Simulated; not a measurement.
# ZnAgF3, PBE: a self-consistent calculation at fixed positions

Program: an electronic-structure code (development build), plane waves with its own PAW datasets. The cell is a slab in vacuum. It was generated, and needn't be a real material.

## Input

Lengths are in Å, energies in eV and positions fractional. Keys for the starting density, mixing and convergence are left out.

```yaml
crystal:
  lattice:
    - [3.795004, 0.0, 0.0]
    - [-0.013312, -3.793067, 0.0]
    - [0.0, 0.0, 11.328804]
  atoms:
    - { symbol: Zn, position: [0.491181, 0.495953, 0.100091] }
    - { symbol: Ag, position: [0.997934, 0.0436, 0.235947] }
    - { symbol: F, position: [0.48355, 0.994015, 0.08953] }
    - { symbol: F, position: [0.992781, 0.489145, 0.071885] }
    - { symbol: F, position: [0.521657, 0.509598, 0.273966] }
kpoints:
  mp_grid: { grid: [5, 5, 1], shift: [0.5, 0.5, 0.0] }
magnetization:
  spin_polarized: false
scf:
  occupations: { method: fermi_dirac }
  lower_state_search: "off"
hamiltonian:
  pseudopotentials: { kind: paw }
  xc: pbe
basis:
  ecutwfc: 420
```

## Result

- Free energy: -13334.1680 eV per cell, -2666.8336 eV per atom (its zero depends on the PAW datasets)
- Energy extrapolated to zero smearing: -13334.1680 eV per cell
- Valence electrons: 52
- k-points at the start of the run: 13
- Spin: not polarised

Electrons near each atom are the smooth valence density's integral over a sphere (radii in Å: Zn 1.40, Ag 1.40, F 0.96). The spheres may overlap, only waves up to 11 Å⁻¹ are summed, and the values aren't ionic charges.

| Atom | Electrons |
|---|---|
| Zn 1 | 12.12 |
| Ag 2 | 17.76 |
| F 3 | 6.75 |
| F 4 | 6.74 |
| F 5 | 6.65 |

Long-wave Fourier components of the smooth valence density, as its integral over the cell times exp(-iG·r), in electrons:

| h k l | d, Å | Re | Im |
|---|---|---|---|
| 0 0 1 | 11.329 | 22.0 | -38.6 |
| 0 0 2 | 5.664 | -12.6 | -22.1 |
| 1 0 0 | 3.795 | -0.72 | 0.15 |
| 0 1 0 | 3.793 | -1.37 | -3.98 |
| 0 0 3 | 3.776 | -3.44 | -1.29 |
| 1 0 1 | 3.598 | -4.28 | -3.09 |
| 1 0 -1 | 3.598 | -5.24 | 1.51 |
| 0 1 1 | 3.597 | -9.13 | -3.62 |
| 0 1 -1 | 3.597 | -1.84 | 2.10 |
| 1 0 2 | 3.153 | -10.1 | 3.66 |
| 1 0 -2 | 3.153 | -8.12 | -5.93 |
| 0 1 2 | 3.152 | -11.7 | 6.54 |
| 0 1 -2 | 3.152 | -9.64 | -0.63 |
| 0 0 4 | 2.832 | 4.63 | -12.8 |

This state isn't known to be the ground state.
